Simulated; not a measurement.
# Sn4Nb10Si2, r2SCAN: a self-consistent calculation at fixed positions

Program: an electronic-structure code (development build), plane waves with its own PAW datasets. The cell is a slab in vacuum. It was generated, and needn't be a real material.

## Input

Lengths are in Å, energies in eV and positions fractional. Keys for the starting density, mixing and convergence are left out.

```yaml
crystal:
  lattice:
    - [7.946232, 0.0, 0.0]
    - [-1.131612, -7.595668, 0.0]
    - [0.0, 0.0, 21.1573717]
  atoms:
    - { symbol: Sn, position: [0.827071, 0.566545, 0.42719973] }
    - { symbol: Sn, position: [0.407212, 0.323242, 0.52651048] }
    - { symbol: Sn, position: [0.007419, 0.684162, 0.5714153] }
    - { symbol: Sn, position: [0.45816, 0.885481, 0.47179824] }
    - { symbol: Nb, position: [0.145604, 0.015543, 0.54483331] }
    - { symbol: Nb, position: [0.736715, 0.832419, 0.50520555] }
    - { symbol: Nb, position: [0.691051, 0.182476, 0.4521703] }
    - { symbol: Nb, position: [0.059847, 0.329908, 0.48207943] }
    - { symbol: Nb, position: [0.719965, 0.408107, 0.55498518] }
    - { symbol: Nb, position: [0.555944, 0.051994, 0.59824878] }
    - { symbol: Nb, position: [0.102331, 0.77254, 0.43317465] }
    - { symbol: Nb, position: [0.263473, 0.150214, 0.40175123] }
    - { symbol: Nb, position: [0.463718, 0.503983, 0.43474078] }
    - { symbol: Nb, position: [0.383023, 0.671091, 0.55647801] }
    - { symbol: Si, position: [0.836715, 0.168323, 0.55741603] }
    - { symbol: Si, position: [0.958408, 0.036241, 0.43776161] }
kpoints:
  mp_grid: { grid: [3, 3, 1], shift: [0.0, 0.0, 0.0] }
magnetization:
  spin_polarized: false
scf:
  occupations: { method: fermi_dirac }
  lower_state_search: "off"
hamiltonian:
  pseudopotentials: { kind: paw }
  xc: r2scan
efield:
  axis: 3
  dipole_correction: true
basis:
  ecutwfc: 500
```

## Result

- Free energy: -71052.9124 eV per cell, -4440.8070 eV per atom (its zero depends on the PAW datasets)
- Energy extrapolated to zero smearing: -71052.6503 eV per cell
- Valence electrons: 194
- k-points at the start of the run: 5
- Spin: not polarised

Electrons near each atom are the smooth valence density's integral over a sphere (radii in Å: Sn 1.40, Nb 1.40, Si 1.40). The spheres may overlap, only waves up to 11 Å⁻¹ are summed, and the values aren't ionic charges.

| Atom | Electrons |
|---|---|
| Sn 1 | 12.57 |
| Sn 2 | 12.81 |
| Sn 3 | 12.39 |
| Sn 4 | 12.82 |
| Nb 5 | 11.19 |
| Nb 6 | 11.43 |
| Nb 7 | 11.39 |
| Nb 8 | 11.32 |
| Nb 9 | 11.59 |
| Nb 10 | 11.20 |
| Nb 11 | 11.33 |
| Nb 12 | 11.17 |
| Nb 13 | 11.31 |
| Nb 14 | 11.27 |
| Si 15 | 4.07 |
| Si 16 | 3.84 |

Long-wave Fourier components of the smooth valence density, as its integral over the cell times exp(-iG·r), in electrons:

| h k l | d, Å | Re | Im |
|---|---|---|---|
| 0 0 1 | 21.157 | -178 | -3.16 |
| 0 0 2 | 10.579 | 135 | 5.17 |
| 1 0 0 | 7.859 | -11.1 | -0.32 |
| 0 1 0 | 7.596 | 0.96 | 0.94 |
| 1 0 1 | 7.368 | 6.36 | -4.23 |
| 1 0 -1 | 7.368 | 14.0 | 3.64 |
| 0 1 1 | 7.149 | -2.94 | 2.10 |
| 0 1 -1 | 7.149 | 2.68 | -4.51 |
| 0 0 3 | 7.053 | -79.2 | -5.42 |
| 1 0 2 | 6.309 | -3.05 | 7.69 |
| 1 0 -2 | 6.309 | -12.9 | -4.20 |
| 0 1 2 | 6.170 | 2.70 | -3.47 |
| 0 1 -2 | 6.170 | -5.92 | 6.62 |
| 1 -1 0 | 5.915 | -5.14 | -22.8 |

This state isn't known to be the ground state.
